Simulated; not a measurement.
# La4Pb2Zn10, r2SCAN: a self-consistent calculation at fixed positions

Program: an electronic-structure code (development build), plane waves with its own PAW datasets. The cell is strained, with displaced atoms. It was generated, and needn't be a real material.

## Input

Lengths are in Å, energies in eV and positions fractional. Keys for the starting density, mixing and convergence are left out.

```yaml
crystal:
  lattice:
    - [4.566908, 0.005384, 0.005225]
    - [2.273504, -8.466432, -0.029753]
    - [-0.010521, -0.035262, -9.244789]
  atoms:
    - { symbol: La, position: [0.785557, 0.427313, 0.739752] }
    - { symbol: La, position: [0.234195, 0.572106, 0.250901] }
    - { symbol: La, position: [0.007684, 0.011791, 0.000427] }
    - { symbol: La, position: [0.014112, 0.990152, 0.491877] }
    - { symbol: Pb, position: [0.463966, 0.104505, 0.756923] }
    - { symbol: Pb, position: [0.549261, 0.882191, 0.255535] }
    - { symbol: Zn, position: [0.192, 0.610044, 0.89199] }
    - { symbol: Zn, position: [0.799174, 0.367605, 0.407063] }
    - { symbol: Zn, position: [0.822633, 0.373487, 0.132056] }
    - { symbol: Zn, position: [0.210975, 0.636114, 0.604828] }
    - { symbol: Zn, position: [0.326078, 0.313988, 0.979142] }
    - { symbol: Zn, position: [0.599374, 0.70169, 0.488276] }
    - { symbol: Zn, position: [0.662716, 0.68467, 0.009192] }
    - { symbol: Zn, position: [0.37474, 0.292712, 0.515052] }
    - { symbol: Zn, position: [0.599915, 0.790215, 0.749444] }
    - { symbol: Zn, position: [0.399985, 0.196716, 0.2538] }
kpoints:
  mp_grid: { grid: [4, 2, 2], shift: [0.0, 0.5, 0.5] }
magnetization:
  spin_polarized: false
scf:
  occupations: { method: fermi_dirac, width: 0.0666 }
  lower_state_search: "off"
hamiltonian:
  pseudopotentials: { kind: paw }
  xc: r2scan
basis:
  ecutwfc: 500
```

## Result

- Free energy: -82163.9168 eV per cell, -5135.2448 eV per atom (its zero depends on the PAW datasets)
- Energy extrapolated to zero smearing: -82163.8775 eV per cell
- Valence electrons: 192
- k-points at the start of the run: 8
- Spin: not polarised

Electrons near each atom are the smooth valence density's integral over a sphere (radii in Å: La 1.40, Pb 1.40, Zn 1.40). The spheres may overlap, only waves up to 11 Å⁻¹ are summed, and the values aren't ionic charges.

| Atom | Electrons |
|---|---|
| La 1 | 8.23 |
| La 2 | 8.19 |
| La 3 | 8.11 |
| La 4 | 8.16 |
| Pb 5 | 12.29 |
| Pb 6 | 12.31 |
| Zn 7 | 11.33 |
| Zn 8 | 11.34 |
| Zn 9 | 11.28 |
| Zn 10 | 11.38 |
| Zn 11 | 11.29 |
| Zn 12 | 11.47 |
| Zn 13 | 11.30 |
| Zn 14 | 11.38 |
| Zn 15 | 11.29 |
| Zn 16 | 11.24 |

Long-wave Fourier components of the smooth valence density, as its integral over the cell times exp(-iG·r), in electrons:

| h k l | d, Å | Re | Im |
|---|---|---|---|
| 0 0 1 | 9.245 | -2.88 | -0.03 |
| 0 1 0 | 8.469 | -19.4 | 0.10 |
| 0 1 1 | 6.269 | -15.9 | -1.75 |
| 0 1 -1 | 6.221 | 12.3 | 0.16 |
| 0 0 2 | 4.622 | 6.40 | 2.28 |
| 1 0 0 | 4.412 | -32.5 | -2.35 |
| 1 1 0 | 4.407 | -20.8 | -3.59 |
| 0 2 0 | 4.234 | -23.7 | -1.67 |
| 0 1 2 | 4.070 | -14.9 | 1.84 |
| 0 1 -2 | 4.044 | -17.1 | -1.48 |
| 1 0 -1 | 3.988 | -1.23 | 0.59 |
| 1 1 -1 | 3.978 | 2.34 | 2.89 |
| 1 1 1 | 3.978 | -17.7 | 1.04 |
| 1 0 1 | 3.975 | 14.2 | -2.04 |

This state isn't known to be the ground state.
